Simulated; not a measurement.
# Fe2Ni4Se8, r2SCAN: a self-consistent calculation at fixed positions

Program: an electronic-structure code (development build), plane waves with its own PAW datasets. The cell is a known structure type with other elements put in, at an estimated volume. It was generated, and needn't be a real material.

## Input

Lengths are in Å, energies in eV and positions fractional. Keys for the starting density, mixing and convergence are left out.

```yaml
crystal:
  lattice:
    - [0.0, 4.970691, 4.970691]
    - [4.970691, 0.0, 4.970691]
    - [4.970691, 4.970691, 0.0]
  atoms:
    - { symbol: Fe, position: [0.125, 0.125, 0.125] }
    - { symbol: Fe, position: [0.875, 0.875, 0.875] }
    - { symbol: Ni, position: [0.5, 0.5, 0.5] }
    - { symbol: Ni, position: [0.0, 0.5, 0.5] }
    - { symbol: Ni, position: [0.5, 0.5, 0.0] }
    - { symbol: Ni, position: [0.5, 0.0, 0.5] }
    - { symbol: Se, position: [0.259, 0.259, 0.259] }
    - { symbol: Se, position: [0.277, 0.741, 0.741] }
    - { symbol: Se, position: [0.259, 0.259, 0.723] }
    - { symbol: Se, position: [0.741, 0.277, 0.741] }
    - { symbol: Se, position: [0.723, 0.259, 0.259] }
    - { symbol: Se, position: [0.741, 0.741, 0.741] }
    - { symbol: Se, position: [0.259, 0.723, 0.259] }
    - { symbol: Se, position: [0.741, 0.741, 0.277] }
kpoints:
  mp_grid: { grid: [3, 3, 3], shift: [0.0, 0.0, 0.0] }
magnetization:
  spin_polarized: false
scf:
  occupations: { method: gaussian, width: 0.0255 }
  lower_state_search: "off"
hamiltonian:
  pseudopotentials: { kind: paw }
  xc: r2scan
basis:
  ecutwfc: 500
```

## Result

- Free energy: -76180.9120 eV per cell, -5441.4937 eV per atom (its zero depends on the PAW datasets)
- Energy extrapolated to zero smearing: -76180.9104 eV per cell
- Valence electrons: 232
- k-points at the start of the run: 4
- Spin: not polarised

Electrons near each atom are the smooth valence density's integral over a sphere (radii in Å: Fe 1.40, Ni 1.38, Se 1.40). The spheres may overlap, only waves up to 11 Å⁻¹ are summed, and the values aren't ionic charges.

| Atom | Electrons |
|---|---|
| Fe 1 | 15.93 |
| Fe 2 | 15.93 |
| Ni 3 | 17.94 |
| Ni 4 | 17.94 |
| Ni 5 | 17.94 |
| Ni 6 | 17.94 |
| Se 7 | 15.19 |
| Se 8 | 15.19 |
| Se 9 | 15.19 |
| Se 10 | 15.19 |
| Se 11 | 15.19 |
| Se 12 | 15.19 |
| Se 13 | 15.19 |
| Se 14 | 15.19 |

Long-wave Fourier components of the smooth valence density, as its integral over the cell times exp(-iG·r), in electrons:

| h k l | d, Å | Re | Im |
|---|---|---|---|
| 0 0 1 | 5.740 | -22.1 | 0.00 |
| 0 1 0 | 5.740 | -22.1 | 0.00 |
| 1 0 0 | 5.740 | -22.1 | 0.00 |
| 1 1 1 | 5.740 | 22.1 | 0.00 |
| 0 1 -1 | 3.515 | 25.9 | 0.00 |
| 1 0 -1 | 3.515 | 25.9 | 0.00 |
| 1 1 2 | 3.515 | -25.9 | 0.00 |
| 1 2 1 | 3.515 | -25.9 | 0.00 |
| 1 -1 0 | 3.515 | 25.9 | 0.00 |
| 2 1 1 | 3.515 | -25.9 | 0.00 |
| 0 1 2 | 2.997 | -40.9 | 0.00 |
| 0 2 1 | 2.997 | -40.9 | 0.00 |
| 1 0 2 | 2.997 | -40.9 | 0.00 |
| 1 1 -1 | 2.997 | 40.9 | 0.00 |

This state isn't known to be the ground state.
